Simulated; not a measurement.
# S, PBE: a self-consistent calculation at fixed positions

Program: an electronic-structure code (development build), plane waves with its own PAW datasets. The system is an isolated atom, molecule or cluster in a periodic box.

## Input

Lengths are in Å, energies in eV and positions fractional. Keys for the starting density, mixing and convergence are left out.

```yaml
crystal:
  lattice:
    - [8.172949, 0.0, 0.0]
    - [0.0, 8.953263, 0.0]
    - [0.0, 0.0, 7.536614]
  atoms:
    - { symbol: S, position: [0.796807, 0.778379, 0.413443] }
kpoints:
  mp_grid: { grid: [1, 1, 1], shift: [0.0, 0.0, 0.0] }
magnetization:
  spin_polarized: false
scf:
  occupations: { method: fermi_dirac }
  lower_state_search: "off"
hamiltonian:
  pseudopotentials: { kind: paw }
  xc: pbe
basis:
  ecutwfc: 420
```

## Result

- Free energy: -898.3452 eV per cell, -898.3452 eV per atom (its zero depends on the PAW datasets)
- Energy extrapolated to zero smearing: -898.1543 eV per cell
- Valence electrons: 6
- k-points at the start of the run: 1
- Spin: not polarised

Electrons near each atom are the smooth valence density's integral over a sphere (radii in Å: S 1.32). The spheres may overlap, only waves up to 11 Å⁻¹ are summed, and the values aren't ionic charges.

| Atom | Electrons |
|---|---|
| S 1 | 4.69 |

Long-wave Fourier components of the smooth valence density, as its integral over the cell times exp(-iG·r), in electrons:

| h k l | d, Å | Re | Im |
|---|---|---|---|
| 0 1 0 | 8.953 | 0.96 | 5.32 |
| 1 0 0 | 8.173 | 1.54 | 5.07 |
| 0 0 1 | 7.537 | -4.44 | -2.68 |
| 1 1 0 | 6.036 | -4.26 | 2.18 |
| 1 -1 0 | 6.036 | 4.75 | -0.55 |
| 0 1 1 | 5.766 | 1.67 | -4.38 |
| 0 1 -1 | 5.766 | -3.10 | -3.52 |
| 1 0 1 | 5.540 | 1.14 | -4.45 |
| 1 0 -1 | 5.540 | -3.41 | -3.07 |
| 1 1 1 | 4.711 | 4.14 | 0.30 |
| 1 1 -1 | 4.711 | 2.19 | -3.53 |
| 1 -1 1 | 4.711 | -3.78 | -1.72 |
| 1 -1 -1 | 4.711 | -3.29 | 2.55 |
| 0 2 0 | 4.477 | -3.75 | 1.39 |

This state isn't known to be the ground state.
